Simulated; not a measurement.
# FeO6N3Tl, PBE: a self-consistent calculation at fixed positions

Program: an electronic-structure code (development build), plane waves with its own PAW datasets. The cell is a known structure type with other elements put in, at an estimated volume. It was generated, and needn't be a real material.

## Input

Lengths are in Å, energies in eV and positions fractional. Keys for the starting density, mixing and convergence are left out.

```yaml
crystal:
  lattice:
    - [3.67864, 2.123861, 2.969853]
    - [-3.67864, 2.123861, 2.969853]
    - [0.0, -4.247731, 2.969853]
  atoms:
    - { symbol: Fe, position: [0.0913, 0.0912, 0.0913], spin: 4.0 }
    - { symbol: O, position: [0.2946, 0.1792, 0.6661] }
    - { symbol: O, position: [0.6661, 0.2946, 0.1792] }
    - { symbol: O, position: [0.1792, 0.6661, 0.2946] }
    - { symbol: O, position: [0.9009, 0.2041, 0.7016] }
    - { symbol: O, position: [0.7016, 0.9009, 0.2041] }
    - { symbol: O, position: [0.2041, 0.7016, 0.9009] }
    - { symbol: "N", position: [0.0827, 0.1282, 0.5816] }
    - { symbol: "N", position: [0.5816, 0.0827, 0.1282] }
    - { symbol: "N", position: [0.1282, 0.5816, 0.0827] }
    - { symbol: Tl, position: [0.6251, 0.625, 0.6251] }
kpoints:
  mp_grid: { grid: [4, 4, 4], shift: [0.5, 0.5, 0.5] }
magnetization:
  spin_polarized: true
scf:
  occupations: { method: fermi_dirac }
hamiltonian:
  pseudopotentials: { kind: paw }
  xc: pbe
basis:
  ecutwfc: 420
```

## Result

- Free energy: -20467.5826 eV per cell, -1860.6893 eV per atom (its zero depends on the PAW datasets)
- Energy extrapolated to zero smearing: -20467.5483 eV per cell
- Valence electrons: 80
- k-points at the start of the run: 32
- Spin: collinear
- Total spin moment of the cell: about 4.0 μB

Electrons near each atom are the smooth valence density's integral over a sphere (radii in Å: Fe 1.40, O 0.95, N 1.02, Tl 1.40). The spheres may overlap, only waves up to 11 Å⁻¹ are summed, and the values aren't ionic charges. The spin moments are the program's own, from other spheres that don't overlap.

| Atom | Electrons | Spin moment, μB |
|---|---|---|
| Fe 1 | 14.85 | 3.40 |
| O 2 | 6.05 | 0.02 |
| O 3 | 6.05 | 0.02 |
| O 4 | 6.05 | 0.02 |
| O 5 | 6.09 | 0.03 |
| O 6 | 6.09 | 0.03 |
| O 7 | 6.09 | 0.03 |
| N 8 | 6.41 | 0.02 |
| N 9 | 6.41 | 0.02 |
| N 10 | 6.41 | 0.02 |
| Tl 11 | 11.13 | 0.00 |

Long-wave Fourier components of the smooth valence density, as its integral over the cell times exp(-iG·r), in electrons:

| h k l | d, Å | Re | Im |
|---|---|---|---|
| 0 0 1 | 5.183 | 9.77 | -5.70 |
| 0 1 0 | 5.183 | 9.77 | -5.70 |
| 1 0 0 | 5.183 | 9.77 | -5.70 |
| 1 0 -1 | 3.679 | 7.59 | -4.88 |
| 0 1 -1 | 3.679 | 7.59 | 4.90 |
| 1 -1 0 | 3.679 | 7.59 | 4.87 |
| 0 1 1 | 3.651 | 9.70 | -9.59 |
| 1 0 1 | 3.651 | 9.68 | -9.59 |
| 1 1 0 | 3.651 | 9.70 | -9.58 |
| 1 -1 1 | 3.000 | -7.21 | 8.21 |
| 1 -1 -1 | 3.000 | -7.21 | -8.21 |
| 1 1 -1 | 3.000 | -7.21 | 8.21 |
| 1 1 1 | 2.970 | 17.8 | 4.58 |
| 0 0 2 | 2.591 | -5.89 | -27.5 |

This state isn't known to be the ground state.
